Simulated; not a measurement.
# HoSiV2, r2SCAN +U: a self-consistent calculation at fixed positions

Program: an electronic-structure code (development build), plane waves with its own PAW datasets. The cell is a known structure type with other elements put in, then strained and with its atoms displaced. It was generated, and needn't be a real material.

## Input

Lengths are in Å, energies in eV and positions fractional. Keys for the starting density, mixing and convergence are left out.

```yaml
crystal:
  lattice:
    - [-0.015095, 3.104096, 3.126644]
    - [3.086019, -0.00255, 3.114098]
    - [3.096956, 3.102487, -0.013487]
  symmetry: { detect: false, time_reversal: true }
  atoms:
    - { symbol: Ho, position: [0.513323, 0.483202, 0.502186] }
    - { symbol: Si, position: [0.971235, 0.018624, 0.002939] }
    - { symbol: V, position: [0.261962, 0.260019, 0.247196] }
    - { symbol: V, position: [0.732348, 0.755833, 0.761784] }
kpoints:
  mp_grid: { grid: [5, 5, 5], shift: [0.5, 0.5, 0.0] }
magnetization:
  spin_polarized: false
scf:
  occupations: { method: gaussian, width: 0.274 }
hamiltonian:
  pseudopotentials: { kind: paw }
  xc: r2scan
  hubbard:
    projectors: all-electron-ortho-atomic
    sites:
      - { species: Ho, l: f, u_eff: 5.94 }
      - { species: V, l: d, u_eff: 1.13 }
basis:
  ecutwfc: 500
```

## Result

- Free energy: -17796.1203 eV per cell, -4449.0301 eV per atom (its zero depends on the PAW datasets)
- Energy extrapolated to zero smearing: -17796.0330 eV per cell
- Valence electrons: 51
- k-points at the start of the run: 63
- Spin: not polarised

Electrons near each atom are the smooth valence density's integral over a sphere (radii in Å: Ho 1.40, Si 1.40, V 1.40). The spheres may overlap, only waves up to 11 Å⁻¹ are summed, and the values aren't ionic charges.

| Atom | Electrons |
|---|---|
| Ho 1 | 19.50 |
| Si 2 | 3.58 |
| V 3 | 12.36 |
| V 4 | 12.35 |

Eigenvalues of the Hubbard occupation matrices (for one spin):

- Ho 1 4f: 0.03 0.06 0.99 1.00 1.00 1.00 1.00
- V 3 3d: 0.33 0.34 0.36 0.47 0.47
- V 4 3d: 0.32 0.34 0.36 0.48 0.48

Long-wave Fourier components of the smooth valence density, as its integral over the cell times exp(-iG·r), in electrons:

| h k l | d, Å | Re | Im |
|---|---|---|---|
| 1 0 0 | 3.603 | -15.2 | 1.57 |
| 0 0 1 | 3.600 | -12.6 | 0.15 |
| 0 1 0 | 3.583 | -13.6 | -1.80 |
| 1 1 1 | 3.579 | -12.3 | -0.11 |
| 1 1 0 | 3.127 | -1.98 | 0.93 |
| 1 0 1 | 3.105 | -2.16 | -0.96 |
| 0 1 1 | 3.099 | -2.10 | 2.43 |
| 1 0 -1 | 2.210 | 23.0 | -0.10 |
| 0 1 -1 | 2.204 | 23.0 | 0.94 |
| 2 1 1 | 2.203 | 22.8 | -1.26 |
| 1 -1 0 | 2.195 | 22.7 | -1.01 |
| 1 2 1 | 2.192 | 22.7 | -0.22 |
| 1 1 2 | 2.192 | 22.8 | -1.15 |
| 2 1 0 | 1.887 | -6.59 | 0.46 |

This state isn't known to be the ground state.
